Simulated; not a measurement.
# Cs2Cr2Cl6, a composed functional: a self-consistent calculation at fixed positions

Program: an electronic-structure code (development build), plane waves with its own PAW datasets. The cell is a slab in vacuum. It was generated, and needn't be a real material.

## Input

Lengths are in Å, energies in eV and positions fractional. Keys for the starting density, mixing and convergence are left out.

```yaml
crystal:
  lattice:
    - [9.367364, 0.0, 0.0]
    - [2.701408, 6.618119, 0.0]
    - [0.0, 0.0, 11.723182]
  atoms:
    - { symbol: Cs, position: [0.639871, 0.183357, 0.238668] }
    - { symbol: Cs, position: [0.083929, 0.446856, 0.280076] }
    - { symbol: Cr, position: [0.116346, 0.934576, 0.089377] }
    - { symbol: Cr, position: [0.384415, 0.799317, 0.277589] }
    - { symbol: Cl, position: [0.352636, 0.563869, 0.133016] }
    - { symbol: Cl, position: [0.666897, 0.637305, 0.262125] }
    - { symbol: Cl, position: [0.339166, 0.035338, 0.129674] }
    - { symbol: Cl, position: [0.946321, 0.233874, 0.075338] }
    - { symbol: Cl, position: [0.094669, 0.909272, 0.301069] }
    - { symbol: Cl, position: [0.937654, 0.785279, 0.063936] }
kpoints:
  mp_grid: { grid: [2, 3, 1], shift: [0.0, 0.5, 0.0] }
magnetization:
  spin_polarized: false
scf:
  occupations: { method: fermi_dirac }
  lower_state_search: "off"
hamiltonian:
  pseudopotentials: { kind: paw }
  xc:
    exchange: { pbe: { weight: 1.0, kappa: 0.857, mu: 0.2461 } }
    correlation: pbesol
basis:
  ecutwfc: 420
```

## Result

- Free energy: -24737.2763 eV per cell, -2473.7276 eV per atom (its zero depends on the PAW datasets)
- Energy extrapolated to zero smearing: -24736.9700 eV per cell
- Valence electrons: 88
- k-points at the start of the run: 4
- Spin: not polarised

Electrons near each atom are the smooth valence density's integral over a sphere (radii in Å: Cs 1.40, Cr 1.40, Cl 1.28). The spheres may overlap, only waves up to 11 Å⁻¹ are summed, and the values aren't ionic charges.

| Atom | Electrons |
|---|---|
| Cs 1 | 6.68 |
| Cs 2 | 6.69 |
| Cr 3 | 13.25 |
| Cr 4 | 13.01 |
| Cl 5 | 6.20 |
| Cl 6 | 6.19 |
| Cl 7 | 6.24 |
| Cl 8 | 6.29 |
| Cl 9 | 6.21 |
| Cl 10 | 6.21 |

Long-wave Fourier components of the smooth valence density, as its integral over the cell times exp(-iG·r), in electrons:

| h k l | d, Å | Re | Im |
|---|---|---|---|
| 0 0 1 | 11.723 | 27.2 | -65.4 |
| 1 0 0 | 8.673 | 8.72 | -19.3 |
| 1 0 1 | 6.972 | -1.96 | -5.64 |
| 1 0 -1 | 6.972 | 27.0 | -8.11 |
| 0 1 0 | 6.618 | 15.0 | 17.6 |
| 1 1 0 | 6.600 | 19.9 | -14.8 |
| 0 0 2 | 5.862 | -22.7 | -21.9 |
| 0 1 1 | 5.763 | 24.9 | -6.63 |
| 0 1 -1 | 5.763 | -3.35 | 9.52 |
| 1 1 1 | 5.751 | -2.54 | -13.7 |
| 1 1 -1 | 5.751 | 23.3 | 12.0 |
| 1 0 2 | 4.856 | 9.40 | -4.42 |
| 1 0 -2 | 4.856 | 24.8 | 11.1 |
| 1 -1 0 | 4.504 | -4.89 | -6.63 |

This state isn't known to be the ground state.
